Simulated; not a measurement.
# CeRe3Co, a composed functional: a self-consistent calculation at fixed positions

Program: an electronic-structure code (development build), plane waves with its own PAW datasets. The cell is a known structure type with other elements put in, at an estimated volume. It was generated, and needn't be a real material.

## Input

Lengths are in Å, energies in eV and positions fractional. Keys for the starting density, mixing and convergence are left out.

```yaml
crystal:
  lattice:
    - [4.172194, 0.0, 0.0]
    - [0.0, 4.172194, 0.0]
    - [0.0, 0.0, 4.172194]
  atoms:
    - { symbol: Ce, position: [0.0, 0.0, 0.0] }
    - { symbol: Re, position: [0.5, 0.5, 0.0] }
    - { symbol: Re, position: [0.0, 0.5, 0.5] }
    - { symbol: Re, position: [0.5, 0.0, 0.5] }
    - { symbol: Co, position: [0.5, 0.5, 0.5] }
kpoints:
  mp_grid: { grid: [4, 4, 4], shift: [0.0, 0.0, 0.0] }
magnetization:
  spin_polarized: false
scf:
  occupations: { method: fermi_dirac }
  lower_state_search: standard
hamiltonian:
  pseudopotentials: { kind: paw }
  xc: { exchange: r2scan, correlation: pbesol }
basis:
  ecutwfc: 500
```

## Result

- Free energy: -44407.7104 eV per cell, -8881.5421 eV per atom (its zero depends on the PAW datasets)
- Energy extrapolated to zero smearing: -44407.6297 eV per cell
- Valence electrons: 74
- k-points at the start of the run: 10
- Spin: not polarised

Electrons near each atom are the smooth valence density's integral over a sphere (radii in Å: Ce 1.40, Re 1.40, Co 1.39). The spheres may overlap, only waves up to 11 Å⁻¹ are summed, and the values aren't ionic charges.

| Atom | Electrons |
|---|---|
| Ce 1 | 9.73 |
| Re 2 | 14.46 |
| Re 3 | 14.46 |
| Re 4 | 14.46 |
| Co 5 | 20.27 |

Long-wave Fourier components of the smooth valence density, as its integral over the cell times exp(-iG·r), in electrons:

| h k l | d, Å | Re | Im |
|---|---|---|---|
| 0 0 1 | 4.172 | -18.1 | 0.00 |
| 0 1 0 | 4.172 | -18.1 | 0.00 |
| 1 0 0 | 4.172 | -18.1 | 0.00 |
| 0 1 1 | 2.950 | 8.79 | 0.00 |
| 0 1 -1 | 2.950 | 8.79 | 0.00 |
| 1 0 1 | 2.950 | 8.79 | 0.00 |
| 1 0 -1 | 2.950 | 8.79 | 0.00 |
| 1 1 0 | 2.950 | 8.79 | 0.00 |
| 1 -1 0 | 2.950 | 8.79 | 0.00 |
| 1 1 1 | 2.409 | 10.5 | 0.00 |
| 1 1 -1 | 2.409 | 10.5 | 0.00 |
| 1 -1 1 | 2.409 | 10.5 | 0.00 |
| 1 -1 -1 | 2.409 | 10.5 | 0.00 |
| 0 0 2 | 2.086 | 26.4 | 0.00 |

This state isn't known to be the ground state.
